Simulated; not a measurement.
# Ti2O6Y2, LDA: a self-consistent calculation at fixed positions

Program: an electronic-structure code (development build), plane waves with its own PAW datasets. The cell is a known structure type with other elements put in, at an estimated volume. It was generated, and needn't be a real material.

## Input

Lengths are in Å, energies in eV and positions fractional. Keys for the starting density, mixing and convergence are left out.

```yaml
crystal:
  lattice:
    - [4.03831638, 0.0, 0.0]
    - [0.0, 4.03831638, 0.0]
    - [0.0, 0.0, 8.07663276]
  atoms:
    - { symbol: Ti, position: [0.0, 0.0, 0.0], spin: 1.0 }
    - { symbol: Ti, position: [0.0, 0.0, 0.5], spin: 1.0 }
    - { symbol: O, position: [0.5, 0.0, 0.0] }
    - { symbol: O, position: [0.5, 0.0, 0.5] }
    - { symbol: O, position: [0.0, 0.5, 0.0] }
    - { symbol: O, position: [0.0, 0.5, 0.5] }
    - { symbol: O, position: [0.0, 0.0, 0.25] }
    - { symbol: O, position: [0.0, 0.0, 0.75] }
    - { symbol: "Y", position: [0.5, 0.5, 0.25] }
    - { symbol: "Y", position: [0.5, 0.5, 0.75] }
kpoints:
  mp_grid: { grid: [5, 5, 3], shift: [0.5, 0.5, 0.5] }
magnetization:
  spin_polarized: true
scf:
  occupations: { method: fermi_dirac }
hamiltonian:
  pseudopotentials: { kind: paw }
  xc: lda
basis:
  ecutwfc: 420
```

## Result

- Free energy: -15737.5485 eV per cell, -1573.7548 eV per atom (its zero depends on the PAW datasets)
- Energy extrapolated to zero smearing: -15737.4749 eV per cell
- Valence electrons: 82
- k-points at the start of the run: 12
- Spin: collinear, with every site's spin moment under 0.01 μB

Electrons near each atom are the smooth valence density's integral over a sphere (radii in Å: Ti 1.40, O 0.95, Y 1.40). The spheres may overlap, only waves up to 11 Å⁻¹ are summed, and the values aren't ionic charges.

| Atom | Electrons |
|---|---|
| Ti 1 | 11.71 |
| Ti 2 | 11.71 |
| O 3 | 5.63 |
| O 4 | 5.63 |
| O 5 | 5.63 |
| O 6 | 5.63 |
| O 7 | 5.63 |
| O 8 | 5.63 |
| Y 9 | 8.56 |
| Y 10 | 8.56 |

Long-wave Fourier components of the smooth valence density, as the integral over the cell of the density times exp(-iG·r), in electrons:

| h k l | d, Å | Re | Im |
|---|---|---|---|
| 0 0 2 | 4.038 | 14.3 | 0.00 |
| 0 1 0 | 4.038 | 14.3 | 0.00 |
| 1 0 0 | 4.038 | 14.3 | 0.00 |
| 0 1 2 | 2.856 | 15.0 | 0.00 |
| 0 1 -2 | 2.856 | 15.0 | 0.00 |
| 1 0 2 | 2.856 | 15.0 | 0.00 |
| 1 0 -2 | 2.856 | 15.0 | 0.00 |
| 1 1 0 | 2.856 | 15.0 | 0.00 |
| 1 -1 0 | 2.856 | 15.0 | 0.00 |
| 1 1 2 | 2.332 | -17.7 | 0.00 |
| 1 1 -2 | 2.332 | -17.7 | 0.00 |
| 1 -1 2 | 2.332 | -17.7 | 0.00 |
| 1 -1 -2 | 2.332 | -17.7 | 0.00 |
| 0 0 4 | 2.019 | 33.6 | 0.00 |

This state isn't known to be the ground state.
